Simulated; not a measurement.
# TeEr, BLYP: a self-consistent calculation at fixed positions

Program: an electronic-structure code (development build), plane waves with its own PAW datasets. The cell is a crystal's, with a point defect. It was generated, and needn't be a real material.

## Input

Lengths are in Å, energies in eV and positions fractional. Keys for the starting density, mixing and convergence are left out.

```yaml
crystal:
  lattice:
    - [0.036859, 3.020731, 3.001233]
    - [3.034904, 0.029656, 3.008436]
    - [3.0648, 3.05783, -0.00024]
  atoms:
    - { symbol: Te, position: [0.52209, 0.440018, 0.501619] }
    - { symbol: Er, position: [0.965511, 0.025833, 0.995436] }
kpoints:
  mp_grid: { grid: [5, 5, 5], shift: [0.0, 0.0, 0.0] }
magnetization:
  spin_polarized: false
scf:
  occupations: { method: fermi_dirac }
  lower_state_search: "off"
hamiltonian:
  pseudopotentials: { kind: paw }
  xc: blyp
basis:
  ecutwfc: 420
```

## Result

- Free energy: -19108.6236 eV per cell, -9554.3118 eV per atom (its zero depends on the PAW datasets)
- Energy extrapolated to zero smearing: -19108.3516 eV per cell
- Valence electrons: 38
- k-points at the start of the run: 63
- Spin: not polarised

Electrons near each atom are the smooth valence density's integral over a sphere (radii in Å: Te 1.40, Er 1.40). The spheres may overlap, only waves up to 11 Å⁻¹ are summed, and the values aren't ionic charges.

| Atom | Electrons |
|---|---|
| Te 1 | 14.43 |
| Er 2 | 20.15 |

Long-wave Fourier components of the smooth valence density, as its integral over the cell times exp(-iG·r), in electrons:

| h k l | d, Å | Re | Im |
|---|---|---|---|
| 0 0 1 | 3.513 | 5.23 | 0.57 |
| 1 1 1 | 3.513 | 5.47 | -1.11 |
| 0 1 0 | 3.467 | 5.78 | -6.52 |
| 1 0 0 | 3.456 | 4.97 | 4.90 |
| 0 1 1 | 3.031 | 23.5 | 1.47 |
| 1 0 1 | 3.024 | 23.7 | 2.15 |
| 1 1 0 | 3.005 | 23.8 | 3.03 |
| 1 1 2 | 2.165 | 17.6 | 2.68 |
| 1 2 1 | 2.136 | 16.4 | 2.81 |
| 0 1 -1 | 2.134 | 16.9 | 0.35 |
| 1 0 -1 | 2.131 | 17.3 | 1.24 |
| 2 1 1 | 2.129 | 17.0 | 3.84 |
| 1 -1 0 | 2.118 | 15.8 | 0.90 |
| 1 2 2 | 1.838 | 4.95 | -3.40 |

This state isn't known to be the ground state.
